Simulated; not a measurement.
# Cl4N4Ti4, a composed functional: a self-consistent calculation at fixed positions

Program: an electronic-structure code (development build), plane waves with its own PAW datasets. The cell matches entry 1537490 of the Crystallography Open Database, at 1.005 times its volume per atom.

## Input

Lengths are in Å, energies in eV and positions fractional. Keys for the starting density, mixing and convergence are left out.

```yaml
crystal:
  lattice:
    - [3.94336895, 3.26327052, 0.0]
    - [0.0, 3.26327052, 7.81562305]
    - [3.94336895, 0.0, 7.81562305]
  atoms:
    - { symbol: Cl, position: [0.335, 0.665, 0.665] }
    - { symbol: Cl, position: [0.835, 0.165, 0.165] }
    - { symbol: Cl, position: [0.165, 0.335, 0.335] }
    - { symbol: Cl, position: [0.665, 0.835, 0.835] }
    - { symbol: "N", position: [0.025, 0.975, 0.975] }
    - { symbol: "N", position: [0.525, 0.475, 0.475] }
    - { symbol: "N", position: [0.475, 0.025, 0.025] }
    - { symbol: "N", position: [0.975, 0.525, 0.525] }
    - { symbol: Ti, position: [0.2, 0.3, 0.8] }
    - { symbol: Ti, position: [0.7, 0.8, 0.3] }
    - { symbol: Ti, position: [0.3, 0.7, 0.2] }
    - { symbol: Ti, position: [0.8, 0.2, 0.7] }
kpoints:
  mp_grid: { grid: [4, 4, 4], shift: [0.0, 0.0, 0.0] }
magnetization:
  spin_polarized: true
scf:
  occupations: { method: tetrahedron }
hamiltonian:
  pseudopotentials: { kind: paw }
  xc:
    exchange: { pbe: { weight: 1.0, kappa: 1.209, mu: 0.2626 } }
    correlation: { pbe: 1.0 }
basis:
  ecutwfc: 420
```

## Result

- Free energy: -16001.4677 eV per cell, -1333.4556 eV per atom (its zero depends on the PAW datasets)
- Valence electrons: 96
- k-points at the start of the run: 18
- Spin: collinear, with every site's spin moment under 0.01 μB

Electrons near each atom are the smooth valence density's integral over a sphere (radii in Å: Cl 1.28, N 1.02, Ti 1.40). The spheres may overlap, only waves up to 11 Å⁻¹ are summed, and the values aren't ionic charges.

| Atom | Electrons |
|---|---|
| Cl 1 | 6.28 |
| Cl 2 | 6.28 |
| Cl 3 | 6.28 |
| Cl 4 | 6.28 |
| N 5 | 5.02 |
| N 6 | 5.02 |
| N 7 | 5.02 |
| N 8 | 5.02 |
| Ti 9 | 11.57 |
| Ti 10 | 11.57 |
| Ti 11 | 11.57 |
| Ti 12 | 11.57 |

Long-wave Fourier components of the smooth valence density, as its integral over the cell times exp(-iG·r), in electrons:

| h k l | d, Å | Re | Im |
|---|---|---|---|
| 0 1 1 | 7.816 | 41.0 | 0.00 |
| 0 2 2 | 3.908 | 13.8 | 0.00 |
| 1 1 2 | 3.521 | 0.00 | -28.9 |
| 1 -1 0 | 3.521 | 0.00 | 28.9 |
| 1 0 -1 | 3.011 | 0.00 | -8.64 |
| 1 2 1 | 3.011 | 0.00 | 8.64 |
| 1 2 3 | 2.776 | 0.00 | -7.76 |
| 1 -2 -1 | 2.776 | 0.00 | 7.76 |
| 0 3 3 | 2.605 | 10.7 | 0.00 |
| 0 1 -1 | 2.514 | -2.49 | 0.00 |
| 2 1 1 | 2.514 | -2.49 | 0.00 |
| 1 3 2 | 2.505 | 0.00 | 39.0 |
| 1 -1 -2 | 2.505 | 0.00 | -39.0 |
| 0 0 2 | 2.393 | -12.9 | 0.00 |

This state isn't known to be the ground state.
